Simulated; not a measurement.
# Br2, PBE: a self-consistent calculation at fixed positions

Program: an electronic-structure code (development build), plane waves with its own PAW datasets. The system is an isolated atom, molecule or cluster in a periodic box.

## Input

Lengths are in Å, energies in eV and positions fractional. Keys for the starting density, mixing and convergence are left out.

```yaml
crystal:
  lattice:
    - [8.833452, 0.0, 0.0]
    - [0.0, 11.52442, 0.0]
    - [0.0, 0.0, 5.946836]
  atoms:
    - { symbol: Br, position: [0.208104, 0.559138, 0.006468] }
    - { symbol: Br, position: [0.197118, 0.349869, 0.004459] }
kpoints:
  mp_grid: { grid: [1, 1, 1], shift: [0.0, 0.0, 0.0] }
magnetization:
  spin_polarized: false
scf:
  occupations: { method: fermi_dirac }
  lower_state_search: "off"
hamiltonian:
  pseudopotentials: { kind: paw }
  xc: pbe
basis:
  ecutwfc: 420
```

## Result

- Free energy: -5565.9314 eV per cell, -2782.9657 eV per atom (its zero depends on the PAW datasets)
- Energy extrapolated to zero smearing: -5565.9309 eV per cell
- Valence electrons: 14
- k-points at the start of the run: 1
- Spin: not polarised

Electrons near each atom are the smooth valence density's integral over a sphere (radii in Å: Br 1.40). The spheres may overlap, only waves up to 11 Å⁻¹ are summed, and the values aren't ionic charges.

| Atom | Electrons |
|---|---|
| Br 1 | 5.91 |
| Br 2 | 5.91 |

Long-wave Fourier components of the smooth valence density, as its integral over the cell times exp(-iG·r), in electrons:

| h k l | d, Å | Re | Im |
|---|---|---|---|
| 0 1 0 | 11.524 | -10.1 | -2.96 |
| 1 0 0 | 8.834 | 3.67 | -11.9 |
| 1 1 0 | 7.011 | -5.03 | 7.63 |
| 1 -1 0 | 7.011 | -0.11 | 9.61 |
| 0 0 1 | 5.947 | 10.9 | -0.38 |
| 0 2 0 | 5.762 | 2.41 | 1.55 |
| 0 1 1 | 5.285 | -7.93 | -2.04 |
| 0 1 -1 | 5.285 | -7.84 | -2.60 |
| 1 0 1 | 4.933 | 2.55 | -9.44 |
| 1 0 -1 | 4.933 | 3.19 | -9.25 |
| 1 2 0 | 4.826 | 1.72 | -1.45 |
| 1 -2 0 | 4.826 | -0.79 | -2.80 |
| 1 1 1 | 4.535 | -3.72 | 6.08 |
| 1 1 -1 | 4.535 | -4.17 | 5.87 |

This state isn't known to be the ground state.
